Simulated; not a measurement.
# Ca2In4P4, r2SCAN with spin-orbit coupling: a self-consistent calculation at fixed positions

Program: an electronic-structure code (development build), plane waves with its own PAW datasets. The cell is strained, with displaced atoms. It was generated, and needn't be a real material.

## Input

Lengths are in Å, energies in eV and positions fractional. Keys for the starting density, mixing and convergence are left out.

```yaml
crystal:
  lattice:
    - [2.034967, 3.520847, -0.024558]
    - [-2.015992, 3.509891, -0.021108]
    - [-0.014935, -0.114114, 17.620794]
  atoms:
    - { symbol: Ca, position: [0.004441, 0.999455, 0.502555] }
    - { symbol: Ca, position: [0.005913, 0.007651, 0.998999] }
    - { symbol: In, position: [0.663545, 0.682217, 0.327461] }
    - { symbol: In, position: [0.327779, 0.340487, 0.829982] }
    - { symbol: In, position: [0.685374, 0.649979, 0.171312] }
    - { symbol: In, position: [0.32647, 0.340691, 0.672735] }
    - { symbol: P, position: [0.331365, 0.330759, 0.396766] }
    - { symbol: P, position: [0.663347, 0.671567, 0.897344] }
    - { symbol: P, position: [0.362145, 0.321163, 0.101181] }
    - { symbol: P, position: [0.670875, 0.659647, 0.602749] }
kpoints:
  mp_grid: { grid: [5, 5, 1], shift: [0.0, 0.0, 0.5] }
magnetization:
  noncollinear: true
  spin_orbit: true
scf:
  occupations: { method: fermi_dirac }
hamiltonian:
  pseudopotentials: { kind: paw_fr }
  xc: r2scan
basis:
  ecutwfc: 500
```

## Result

- Free energy: -29094.3220 eV per cell, -2909.4322 eV per atom (its zero depends on the PAW datasets)
- Energy extrapolated to zero smearing: -29094.3220 eV per cell
- Valence electrons: 92
- k-points at the start of the run: 13
- Spin: spinor wavefunctions, with every site's spin moment under 0.01 μB

Electrons near each atom are the smooth valence density's integral over a sphere (radii in Å: Ca 1.40, In 1.40, P 1.39). The spheres may overlap, only waves up to 11 Å⁻¹ are summed, and the values aren't ionic charges.

| Atom | Electrons |
|---|---|
| Ca 1 | 8.41 |
| Ca 2 | 8.42 |
| In 3 | 11.47 |
| In 4 | 11.48 |
| In 5 | 11.47 |
| In 6 | 11.47 |
| P 7 | 4.55 |
| P 8 | 4.58 |
| P 9 | 4.56 |
| P 10 | 4.57 |

Long-wave Fourier components of the smooth valence density, as the integral over the cell of the density times exp(-iG·r), in electrons:

| h k l | d, Å | Re | Im |
|---|---|---|---|
| 0 0 1 | 17.620 | 0.32 | 0.19 |
| 0 0 2 | 8.810 | -3.39 | -0.02 |
| 0 0 3 | 5.873 | 0.09 | 0.73 |
| 0 0 4 | 4.405 | -11.4 | -0.28 |
| 0 0 5 | 3.524 | -0.80 | 0.46 |
| 1 0 0 | 3.518 | -8.64 | -0.10 |
| 1 1 0 | 3.515 | -10.0 | -0.16 |
| 0 1 0 | 3.502 | -10.1 | -0.13 |
| 1 1 -1 | 3.456 | 20.7 | -0.98 |
| 1 0 -1 | 3.455 | -21.6 | 0.10 |
| 1 0 1 | 3.445 | 21.5 | 0.50 |
| 1 1 1 | 3.439 | -20.1 | 0.45 |
| 0 1 -1 | 3.438 | -20.8 | -0.21 |
| 0 1 1 | 3.431 | 19.7 | -1.33 |

This state isn't known to be the ground state.
